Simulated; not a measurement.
# Br4Be2, PBE: a self-consistent calculation at fixed positions

Program: an electronic-structure code (development build), plane waves with its own PAW datasets. The cell is strained, with displaced atoms. It was generated, and needn't be a real material.

## Input

Lengths are in Å, energies in eV and positions fractional. Keys for the starting density, mixing and convergence are left out.

```yaml
crystal:
  lattice:
    - [0.041852, -0.012704, 5.532992]
    - [5.634187, 0.011409, 0.042049]
    - [2.806826, 5.22621, -2.757395]
  atoms:
    - { symbol: Br, position: [0.120329, 0.111045, 0.222201] }
    - { symbol: Br, position: [0.869065, 0.889247, 0.776558] }
    - { symbol: Br, position: [0.359253, 0.340446, 0.754392] }
    - { symbol: Br, position: [0.629486, 0.698429, 0.240285] }
    - { symbol: Be, position: [0.226729, 0.033572, 0.960207] }
    - { symbol: Be, position: [0.717681, 0.047661, 0.975892] }
kpoints:
  mp_grid: { grid: [4, 4, 4], shift: [0.0, 0.5, 0.0] }
magnetization:
  spin_polarized: false
scf:
  occupations: { method: fermi_dirac }
  lower_state_search: "off"
hamiltonian:
  pseudopotentials: { kind: paw }
  xc: pbe
basis:
  ecutwfc: 420
```

## Result

- Free energy: -11324.0670 eV per cell, -1887.3445 eV per atom (its zero depends on the PAW datasets)
- Energy extrapolated to zero smearing: -11324.0670 eV per cell
- Valence electrons: 32
- k-points at the start of the run: 32
- Spin: not polarised

Electrons near each atom are the smooth valence density's integral over a sphere (radii in Å: Br 1.40, Be 1.31). The spheres may overlap, only waves up to 11 Å⁻¹ are summed, and the values aren't ionic charges.

| Atom | Electrons |
|---|---|
| Br 1 | 6.14 |
| Br 2 | 6.14 |
| Br 3 | 6.25 |
| Br 4 | 6.14 |
| Be 5 | 2.21 |
| Be 6 | 2.22 |

Long-wave Fourier components of the smooth valence density, as its integral over the cell times exp(-iG·r), in electrons:

| h k l | d, Å | Re | Im |
|---|---|---|---|
| 0 0 1 | 5.214 | 4.69 | 0.36 |
| 0 1 1 | 4.965 | 6.06 | -1.03 |
| 0 1 0 | 4.948 | 5.69 | -0.01 |
| 1 0 -1 | 4.897 | 0.25 | 0.07 |
| 1 0 0 | 4.878 | 0.39 | 0.02 |
| 1 1 0 | 3.977 | -2.57 | 0.32 |
| 1 -1 -1 | 3.918 | 0.08 | -0.24 |
| 1 1 -1 | 3.163 | 11.8 | -0.41 |
| 1 1 1 | 3.162 | -11.9 | 0.18 |
| 1 -1 -2 | 3.142 | -11.8 | -0.88 |
| 1 -1 0 | 3.123 | 11.9 | 1.12 |
| 0 1 2 | 2.964 | -1.55 | -0.15 |
| 0 1 -1 | 2.953 | -0.18 | 0.23 |
| 1 0 -2 | 2.950 | 0.79 | 0.01 |

This state isn't known to be the ground state.
